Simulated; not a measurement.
# AuDy2In4Al6, PBE: a self-consistent calculation at fixed positions

Program: an electronic-structure code (development build), plane waves with its own PAW datasets. The cell is a known structure type with other elements put in, at an estimated volume. It was generated, and needn't be a real material.

## Input

Lengths are in Å, energies in eV and positions fractional. Keys for the starting density, mixing and convergence are left out.

```yaml
crystal:
  lattice:
    - [4.400059, 0.0, 0.0]
    - [-2.200029, 3.81057, 0.0]
    - [-2.200029, 1.27019, 17.602619]
  atoms:
    - { symbol: Au, position: [0.0, 0.0, 0.0] }
    - { symbol: Dy, position: [0.43427, 0.56573, 0.30291] }
    - { symbol: Dy, position: [0.56573, 0.43427, 0.69709] }
    - { symbol: In, position: [0.135, 0.865, 0.405] }
    - { symbol: In, position: [0.865, 0.135, 0.595] }
    - { symbol: In, position: [0.73423, 0.26577, 0.20259] }
    - { symbol: In, position: [0.26577, 0.73423, 0.79741] }
    - { symbol: Al, position: [0.68283, 0.31717, 0.04839] }
    - { symbol: Al, position: [0.31717, 0.68283, 0.95161] }
    - { symbol: Al, position: [0.0517, 0.9483, 0.1551] }
    - { symbol: Al, position: [0.9483, 0.0517, 0.8449] }
    - { symbol: Al, position: [0.81459, 0.18541, 0.44367] }
    - { symbol: Al, position: [0.18541, 0.81459, 0.55633] }
kpoints:
  mp_grid: { grid: [5, 5, 1], shift: [0.5, 0.5, 0.5] }
magnetization:
  spin_polarized: false
scf:
  occupations: { method: fermi_dirac }
  lower_state_search: "off"
hamiltonian:
  pseudopotentials: { kind: paw }
  xc: pbe
basis:
  ecutwfc: 420
```

## Result

- Free energy: -59970.7559 eV per cell, -4613.1351 eV per atom (its zero depends on the PAW datasets)
- Energy extrapolated to zero smearing: -59969.9190 eV per cell
- Valence electrons: 129
- k-points at the start of the run: 9
- Spin: not polarised

Electrons near each atom are the smooth valence density's integral over a sphere (radii in Å: Au 1.40, Dy 1.40, In 1.40, Al 1.40). The spheres may overlap, only waves up to 11 Å⁻¹ are summed, and the values aren't ionic charges.

| Atom | Electrons |
|---|---|
| Au 1 | 18.04 |
| Dy 2 | 17.89 |
| Dy 3 | 17.89 |
| In 4 | 11.80 |
| In 5 | 11.80 |
| In 6 | 11.77 |
| In 7 | 11.77 |
| Al 8 | 2.01 |
| Al 9 | 2.01 |
| Al 10 | 2.03 |
| Al 11 | 2.03 |
| Al 12 | 2.11 |
| Al 13 | 2.11 |

Long-wave Fourier components of the smooth valence density, as its integral over the cell times exp(-iG·r), in electrons:

| h k l | d, Å | Re | Im |
|---|---|---|---|
| 0 0 1 | 17.603 | -4.43 | 0.00 |
| 0 0 2 | 8.801 | -16.6 | 0.00 |
| 0 0 3 | 5.867 | 29.8 | 0.00 |
| 0 0 4 | 4.401 | 14.7 | 0.00 |
| 0 1 0 | 3.801 | -0.67 | 0.00 |
| 1 0 0 | 3.801 | -0.67 | 0.00 |
| 1 -1 -1 | 3.801 | -0.70 | 0.00 |
| 0 1 1 | 3.772 | 12.4 | 0.00 |
| 1 0 -1 | 3.772 | 12.4 | 0.00 |
| 1 -1 0 | 3.772 | 12.4 | 0.00 |
| 0 1 -1 | 3.661 | 10.7 | 0.00 |
| 1 0 1 | 3.661 | 10.7 | 0.00 |
| 1 -1 -2 | 3.661 | 10.7 | 0.00 |
| 0 1 2 | 3.584 | 10.5 | 0.00 |

This state isn't known to be the ground state.
